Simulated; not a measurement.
# Sm2Cd2, r2SCAN: a self-consistent calculation at fixed positions

Program: an electronic-structure code (development build), plane waves with its own PAW datasets. The cell is strained, with displaced atoms. It was generated, and needn't be a real material.

## Input

Lengths are in Å, energies in eV and positions fractional. Keys for the starting density, mixing and convergence are left out.

```yaml
crystal:
  lattice:
    - [7.465619, -0.297783, 0.091919]
    - [-0.148891, 3.818536, -0.000329]
    - [0.045959, -0.000329, 3.792823]
  atoms:
    - { symbol: Sm, position: [0.229209, 0.483346, 0.544438] }
    - { symbol: Sm, position: [0.750547, 0.461108, 0.40641] }
    - { symbol: Cd, position: [0.044685, 0.091402, 0.049157] }
    - { symbol: Cd, position: [0.495151, 0.080187, 0.946352] }
kpoints:
  mp_grid: { grid: [3, 5, 5], shift: [0.5, 0.0, 0.0] }
magnetization:
  spin_polarized: false
scf:
  occupations: { method: fermi_dirac }
  lower_state_search: standard
hamiltonian:
  pseudopotentials: { kind: paw }
  xc: r2scan
basis:
  ecutwfc: 500
```

## Result

- Free energy: -33042.6389 eV per cell, -8260.6597 eV per atom (its zero depends on the PAW datasets)
- Energy extrapolated to zero smearing: -33042.4734 eV per cell
- Valence electrons: 72
- k-points at the start of the run: 38
- Spin: not polarised

Electrons near each atom are the smooth valence density's integral over a sphere (radii in Å: Sm 1.40, Cd 1.40). The spheres may overlap, only waves up to 11 Å⁻¹ are summed, and the values aren't ionic charges.

| Atom | Electrons |
|---|---|
| Sm 1 | 13.82 |
| Sm 2 | 13.71 |
| Cd 3 | 19.00 |
| Cd 4 | 18.87 |

Long-wave Fourier components of the smooth valence density, as its integral over the cell times exp(-iG·r), in electrons:

| h k l | d, Å | Re | Im |
|---|---|---|---|
| 1 0 0 | 7.447 | 1.18 | -5.62 |
| 0 1 0 | 3.810 | 5.81 | -19.6 |
| 0 0 1 | 3.792 | 10.4 | -2.50 |
| 2 0 0 | 3.723 | 7.86 | -9.87 |
| 1 -1 0 | 3.505 | -1.26 | -2.93 |
| 1 0 1 | 3.413 | 5.27 | -11.9 |
| 1 0 -1 | 3.346 | -8.45 | 5.63 |
| 1 1 0 | 3.288 | -3.31 | -4.25 |
| 2 -1 0 | 2.774 | 39.1 | 6.27 |
| 2 0 1 | 2.690 | 33.6 | -0.58 |
| 0 1 1 | 2.689 | 32.9 | -7.22 |
| 0 1 -1 | 2.686 | 34.6 | -12.2 |
| 2 0 -1 | 2.625 | 36.1 | -6.71 |
| 1 -1 1 | 2.587 | -0.13 | -9.48 |

This state isn't known to be the ground state.
